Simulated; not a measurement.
# Ge2Se6Li4, a composed functional: a self-consistent calculation at fixed positions

Program: an electronic-structure code (development build), plane waves with its own PAW datasets. The cell is a known structure type with other elements put in, at an estimated volume, with no exact symmetry. It was generated, and needn't be a real material.

## Input

Lengths are in Å, energies in eV and positions fractional. Keys for the starting density, mixing and convergence are left out.

```yaml
crystal:
  lattice:
    - [0.13263356, 6.78701495, -0.01987331]
    - [5.92959673, -3.2783901, 0.03752902]
    - [3.7981985, 0.09183998, -6.389519]
  atoms:
    - { symbol: Ge, position: [0.161575, 0.447666, 0.858537] }
    - { symbol: Ge, position: [0.331835, 0.471937, 0.343808] }
    - { symbol: Se, position: [0.180187, 0.210199, 0.72904] }
    - { symbol: Se, position: [0.041631, 0.228547, 0.216215] }
    - { symbol: Se, position: [0.510835, 0.851506, 0.720998] }
    - { symbol: Se, position: [0.334321, 0.848506, 0.232687] }
    - { symbol: Se, position: [0.793813, 0.503454, 0.761517] }
    - { symbol: Se, position: [0.68432, 0.534764, 0.245248] }
    - { symbol: Li, position: [0.475407, 0.140957, 0.842746] }
    - { symbol: Li, position: [0.642003, 0.149354, 0.319203] }
    - { symbol: Li, position: [0.813824, 0.731275, 0.917661] }
    - { symbol: Li, position: [0.970457, 0.726455, 0.403938] }
kpoints:
  mp_grid: { grid: [3, 4, 3], shift: [0.5, 0.0, 0.5] }
magnetization:
  spin_polarized: false
scf:
  occupations: { method: fermi_dirac }
  lower_state_search: "off"
hamiltonian:
  pseudopotentials: { kind: paw }
  xc:
    exchange: { pbe: { weight: 1.0, kappa: 0.651, mu: 0.167 } }
    correlation: lda
basis:
  ecutwfc: 420
```

## Result

- Free energy: -42308.5918 eV per cell, -3525.7160 eV per atom (its zero depends on the PAW datasets)
- Energy extrapolated to zero smearing: -42308.5891 eV per cell
- Valence electrons: 136
- k-points at the start of the run: 19
- Spin: not polarised

Electrons near each atom are the smooth valence density's integral over a sphere (radii in Å: Ge 1.40, Se 1.40, Li 1.40). The spheres may overlap, only waves up to 11 Å⁻¹ are summed, and the values aren't ionic charges.

| Atom | Electrons |
|---|---|
| Ge 1 | 13.13 |
| Ge 2 | 13.13 |
| Se 3 | 15.21 |
| Se 4 | 15.15 |
| Se 5 | 15.06 |
| Se 6 | 15.17 |
| Se 7 | 15.11 |
| Se 8 | 15.27 |
| Li 9 | 3.22 |
| Li 10 | 2.98 |
| Li 11 | 3.28 |
| Li 12 | 3.04 |

Long-wave Fourier components of the smooth valence density, as its integral over the cell times exp(-iG·r), in electrons:

| h k l | d, Å | Re | Im |
|---|---|---|---|
| 0 0 1 | 6.407 | 2.98 | -0.94 |
| 1 0 0 | 5.751 | -3.83 | -17.7 |
| 0 1 1 | 5.660 | 1.73 | -0.82 |
| 1 -1 0 | 5.593 | 5.74 | 16.4 |
| 0 1 0 | 5.166 | -26.6 | -6.09 |
| 1 0 1 | 5.063 | 5.04 | 4.44 |
| 1 -1 -1 | 4.921 | -3.47 | 4.16 |
| 1 0 -1 | 3.775 | 12.1 | -2.75 |
| 1 -1 1 | 3.744 | -5.19 | -2.20 |
| 0 1 2 | 3.684 | 12.3 | -18.9 |
| 1 1 1 | 3.501 | -8.27 | -42.2 |
| 2 -1 0 | 3.392 | 56.0 | 1.77 |
| 1 -2 -1 | 3.384 | 9.21 | -46.5 |
| 0 1 -1 | 3.289 | -5.48 | -4.75 |

This state isn't known to be the ground state.
